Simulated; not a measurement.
# F2, PBE: a self-consistent calculation at fixed positions

Program: an electronic-structure code (development build), plane waves with its own PAW datasets. The system is an isolated atom, molecule or cluster in a periodic box.

## Input

Lengths are in Å, energies in eV and positions fractional. Keys for the starting density, mixing and convergence are left out.

```yaml
crystal:
  lattice:
    - [9.804183, 0.0, 0.0]
    - [0.0, 6.560237, 0.0]
    - [0.0, 0.0, 10.199824]
  atoms:
    - { symbol: F, position: [0.349002, 0.085893, 0.995704] }
    - { symbol: F, position: [0.310791, 0.21185, 0.058973] }
kpoints:
  mp_grid: { grid: [1, 1, 1], shift: [0.0, 0.0, 0.0] }
magnetization:
  spin_polarized: false
scf:
  occupations: { method: fermi_dirac }
  lower_state_search: "off"
hamiltonian:
  pseudopotentials: { kind: paw }
  xc: pbe
basis:
  ecutwfc: 420
```

## Result

- Free energy: -1608.1413 eV per cell, -804.0707 eV per atom (its zero depends on the PAW datasets)
- Energy extrapolated to zero smearing: -1608.1413 eV per cell
- Valence electrons: 14
- k-points at the start of the run: 1
- Spin: not polarised

Electrons near each atom are the smooth valence density's integral over a sphere (radii in Å: F 0.96). The spheres may overlap, only waves up to 11 Å⁻¹ are summed, and the values aren't ionic charges.

| Atom | Electrons |
|---|---|
| F 1 | 7.58 |
| F 2 | 7.58 |

Long-wave Fourier components of the smooth valence density, as its integral over the cell times exp(-iG·r), in electrons:

| h k l | d, Å | Re | Im |
|---|---|---|---|
| 0 0 1 | 10.200 | 13.2 | -2.28 |
| 1 0 0 | 9.804 | -6.50 | -11.8 |
| 1 0 1 | 7.068 | -8.25 | -10.3 |
| 1 0 -1 | 7.068 | -4.08 | -11.9 |
| 0 1 0 | 6.560 | 7.19 | -9.75 |
| 0 1 1 | 5.518 | 4.73 | -9.46 |
| 0 1 -1 | 5.518 | 9.07 | -8.69 |
| 1 1 0 | 5.452 | -12.2 | -1.64 |
| 1 -1 0 | 5.452 | 4.66 | -10.1 |
| 0 0 2 | 5.100 | 10.9 | -3.92 |
| 2 0 0 | 4.902 | -6.53 | 10.3 |
| 1 1 1 | 4.808 | -11.1 | 0.42 |
| 1 1 -1 | 4.808 | -11.9 | -3.73 |
| 1 -1 1 | 4.808 | 3.06 | -11.4 |

This state isn't known to be the ground state.
